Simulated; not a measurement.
# SrRh4, a composed functional: a self-consistent calculation at fixed positions

Program: an electronic-structure code (development build), plane waves with its own PAW datasets. The cell is a known structure type with other elements put in, then strained and with its atoms displaced. It was generated, and needn't be a real material.

## Input

Lengths are in Å, energies in eV and positions fractional. Keys for the starting density, mixing and convergence are left out.

```yaml
crystal:
  lattice:
    - [-0.075437, 4.204622, -0.010051]
    - [4.124666, -0.075437, 0.036248]
    - [1.980733, 2.07676, -5.209854]
  atoms:
    - { symbol: Sr, position: [0.982513, 0.967806, 0.022607] }
    - { symbol: Rh, position: [0.374559, 0.355645, 0.258409] }
    - { symbol: Rh, position: [0.601896, 0.651932, 0.762461] }
    - { symbol: Rh, position: [0.718861, 0.235006, 0.506785] }
    - { symbol: Rh, position: [0.224049, 0.771825, 0.533468] }
kpoints:
  mp_grid: { grid: [5, 5, 4], shift: [0.5, 0.5, 0.0] }
magnetization:
  spin_polarized: false
scf:
  occupations: { method: fermi_dirac }
  lower_state_search: "off"
hamiltonian:
  pseudopotentials: { kind: paw }
  xc: { exchange: r2scan, correlation: pbesol }
basis:
  ecutwfc: 500
```

## Result

- Free energy: -29253.6126 eV per cell, -5850.7225 eV per atom (its zero depends on the PAW datasets)
- Energy extrapolated to zero smearing: -29253.5046 eV per cell
- Valence electrons: 78
- k-points at the start of the run: 51
- Spin: not polarised

Electrons near each atom are the smooth valence density's integral over a sphere (radii in Å: Sr 1.40, Rh 1.40). The spheres may overlap, only waves up to 11 Å⁻¹ are summed, and the values aren't ionic charges.

| Atom | Electrons |
|---|---|
| Sr 1 | 8.13 |
| Rh 2 | 16.55 |
| Rh 3 | 16.62 |
| Rh 4 | 16.55 |
| Rh 5 | 16.54 |

Long-wave Fourier components of the smooth valence density, as its integral over the cell times exp(-iG·r), in electrons:

| h k l | d, Å | Re | Im |
|---|---|---|---|
| 0 0 1 | 5.222 | -20.9 | 2.56 |
| 1 0 1 | 3.905 | -8.43 | -0.19 |
| 1 0 0 | 3.893 | -13.7 | -0.85 |
| 0 1 0 | 3.857 | -6.40 | 1.50 |
| 0 1 1 | 3.812 | -19.5 | 2.94 |
| 1 -1 0 | 2.998 | 4.52 | -2.65 |
| 1 1 1 | 2.891 | 4.70 | -0.22 |
| 1 0 2 | 2.687 | 14.7 | -1.23 |
| 0 1 -1 | 2.683 | 18.6 | 1.92 |
| 1 0 -1 | 2.675 | 14.9 | 2.35 |
| 0 1 2 | 2.638 | 19.8 | -3.46 |
| 1 -1 1 | 2.617 | 18.8 | 0.37 |
| 0 0 2 | 2.611 | 2.95 | -3.25 |
| 1 -1 -1 | 2.583 | 25.3 | 6.75 |

This state isn't known to be the ground state.
